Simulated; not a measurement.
# Se2CrK, HSE06: a self-consistent calculation at fixed positions

Program: an electronic-structure code (development build), plane waves with its own PAW datasets. The cell is strained, with displaced atoms. It was generated, and needn't be a real material.

## Input

Lengths are in Å, energies in eV and positions fractional. Keys for the starting density, mixing and convergence are left out.

```yaml
crystal:
  lattice:
    - [0.021356, 3.898476, -0.035275]
    - [3.322667, -1.930741, -0.028929]
    - [-0.994284, 2.011681, -7.603387]
  atoms:
    - { symbol: Se, position: [0.815778, 0.757003, 0.180862], spin: 0.0 }
    - { symbol: Se, position: [0.249333, 0.29526, 0.786333], spin: 0.0 }
    - { symbol: Cr, position: [0.51484, 0.04394, 0.002396], spin: 3.0 }
    - { symbol: K, position: [0.982745, 0.425824, 0.51601], spin: 0.0 }
kpoints:
  mp_grid: { grid: [3, 3, 1], shift: [0, 0, 0] }
magnetization:
  spin_polarized: true
scf:
  occupations: { method: cold, width: 0.1421 }
hamiltonian:
  pseudopotentials: { kind: paw }
  xc: hse06
basis:
  ecutwfc: 420
```

## Result

The hybrid ran on the mesh above. Its free energy and density were then corrected to a 5×5×3 mesh, by adding the change that a PBE run showed between the two meshes.

- Free energy: -15860.1565 eV per cell, -3965.0391 eV per atom (its zero depends on the PAW datasets)
- Valence electrons: 55
- k-points at the start of the run: 5
- Spin: collinear
- Total spin moment of the cell: about 3.0 μB

Electrons near each atom are the smooth valence density's integral over a sphere (radii in Å: Se 1.40, Cr 1.40, K 1.40). The spheres may overlap, only waves up to 11 Å⁻¹ are summed, and the values aren't ionic charges. The spin moments are the program's own, from other spheres that don't overlap.

| Atom | Electrons | Spin moment, μB |
|---|---|---|
| Se 1 | 15.08 | -0.18 |
| Se 2 | 15.06 | -0.20 |
| Cr 3 | 12.86 | 3.17 |
| K 4 | 7.90 | -0.01 |

Long-wave Fourier components of the smooth valence density, as its integral over the cell times exp(-iG·r), in electrons:

| h k l | d, Å | Re | Im |
|---|---|---|---|
| 0 0 1 | 7.598 | 14.7 | 1.65 |
| 0 0 2 | 3.799 | -2.89 | -5.55 |
| 1 0 0 | 3.329 | 0.37 | 0.54 |
| 1 -1 1 | 3.314 | -4.73 | -4.07 |
| 0 1 0 | 3.310 | 1.82 | -4.71 |
| 1 0 1 | 3.267 | 7.62 | -1.31 |
| 1 -1 0 | 3.212 | 7.04 | -0.77 |
| 0 1 -1 | 3.175 | -7.58 | 6.23 |
| 0 1 1 | 2.912 | 32.5 | -2.04 |
| 1 -1 2 | 2.889 | -32.9 | -2.12 |
| 1 0 -1 | 2.870 | -31.0 | 5.20 |
| 1 0 2 | 2.755 | 4.91 | 0.69 |
| 1 -1 -1 | 2.697 | 8.19 | -4.67 |
| 0 1 -2 | 2.655 | -4.84 | -1.11 |

This state isn't known to be the ground state.
